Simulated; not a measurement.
# Bi2O4BrErGaMn3, PBE: a self-consistent calculation at fixed positions

Program: an electronic-structure code (development build), plane waves with its own PAW datasets. The cell is a stack of two films. It was generated, and needn't be a real material.

## Input

Lengths are in Å, energies in eV and positions fractional. Keys for the starting density, mixing and convergence are left out.

```yaml
crystal:
  lattice:
    - [3.826954, 0.022929, 0.015137]
    - [-0.022929, -3.824136, 0.012064]
    - [0.054612, -0.043527, 13.953818]
  atoms:
    - { symbol: Bi, position: [0.035411, 0.438025, 0.076178] }
    - { symbol: Bi, position: [0.048091, 0.411646, 0.443379] }
    - { symbol: O, position: [0.550115, 0.404159, 0.160846] }
    - { symbol: O, position: [0.02889, 0.901637, 0.160193] }
    - { symbol: O, position: [0.526336, 0.409225, 0.368901] }
    - { symbol: O, position: [0.041332, 0.904397, 0.370482] }
    - { symbol: Br, position: [0.524802, 0.910282, 0.597819] }
    - { symbol: Er, position: [0.540571, 0.898175, 0.264428] }
    - { symbol: Ga, position: [0.483113, 0.931446, 0.790285] }
    - { symbol: Mn, position: [0.465436, 0.404467, 0.921261] }
    - { symbol: Mn, position: [0.974685, 0.404271, 0.787715] }
    - { symbol: Mn, position: [0.96703, 0.93352, 0.924579] }
kpoints:
  mp_grid: { grid: [5, 5, 2], shift: [0.0, 0.5, 0.0] }
magnetization:
  spin_polarized: false
scf:
  occupations: { method: fermi_dirac }
  lower_state_search: "off"
hamiltonian:
  pseudopotentials: { kind: paw }
  xc: pbe
basis:
  ecutwfc: 420
```

## Result

- Free energy: -57409.8394 eV per cell, -4784.1533 eV per atom (its zero depends on the PAW datasets)
- Energy extrapolated to zero smearing: -57409.3469 eV per cell
- Valence electrons: 141
- k-points at the start of the run: 26
- Spin: not polarised

Electrons near each atom are the smooth valence density's integral over a sphere (radii in Å: Bi 1.40, O 0.95, Br 1.40, Er 1.40, Ga 1.40, Mn 1.40). The spheres may overlap, only waves up to 11 Å⁻¹ are summed, and the values aren't ionic charges.

| Atom | Electrons |
|---|---|
| Bi 1 | 12.88 |
| Bi 2 | 12.89 |
| O 3 | 5.65 |
| O 4 | 5.67 |
| O 5 | 5.73 |
| O 6 | 5.73 |
| Br 7 | 6.05 |
| Er 8 | 19.98 |
| Ga 9 | 12.12 |
| Mn 10 | 14.47 |
| Mn 11 | 14.25 |
| Mn 12 | 14.43 |

Long-wave Fourier components of the smooth valence density, as its integral over the cell times exp(-iG·r), in electrons:

| h k l | d, Å | Re | Im |
|---|---|---|---|
| 0 0 1 | 13.953 | 22.7 | -7.57 |
| 0 0 2 | 6.977 | -13.1 | 32.0 |
| 0 0 3 | 4.651 | -13.0 | 1.21 |
| 1 0 0 | 3.827 | 0.08 | 0.67 |
| 0 1 0 | 3.824 | 0.14 | -0.78 |
| 1 0 1 | 3.698 | 6.18 | 8.10 |
| 0 1 1 | 3.694 | 5.53 | -7.69 |
| 1 0 -1 | 3.683 | 3.35 | -6.82 |
| 0 1 -1 | 3.682 | -11.6 | 1.15 |
| 0 0 4 | 3.488 | -2.10 | 2.20 |
| 1 0 2 | 3.366 | 24.9 | -8.77 |
| 0 1 2 | 3.362 | -17.3 | -10.9 |
| 0 1 -2 | 3.344 | -23.0 | -14.5 |
| 1 0 -2 | 3.344 | 23.3 | -6.62 |

This state isn't known to be the ground state.
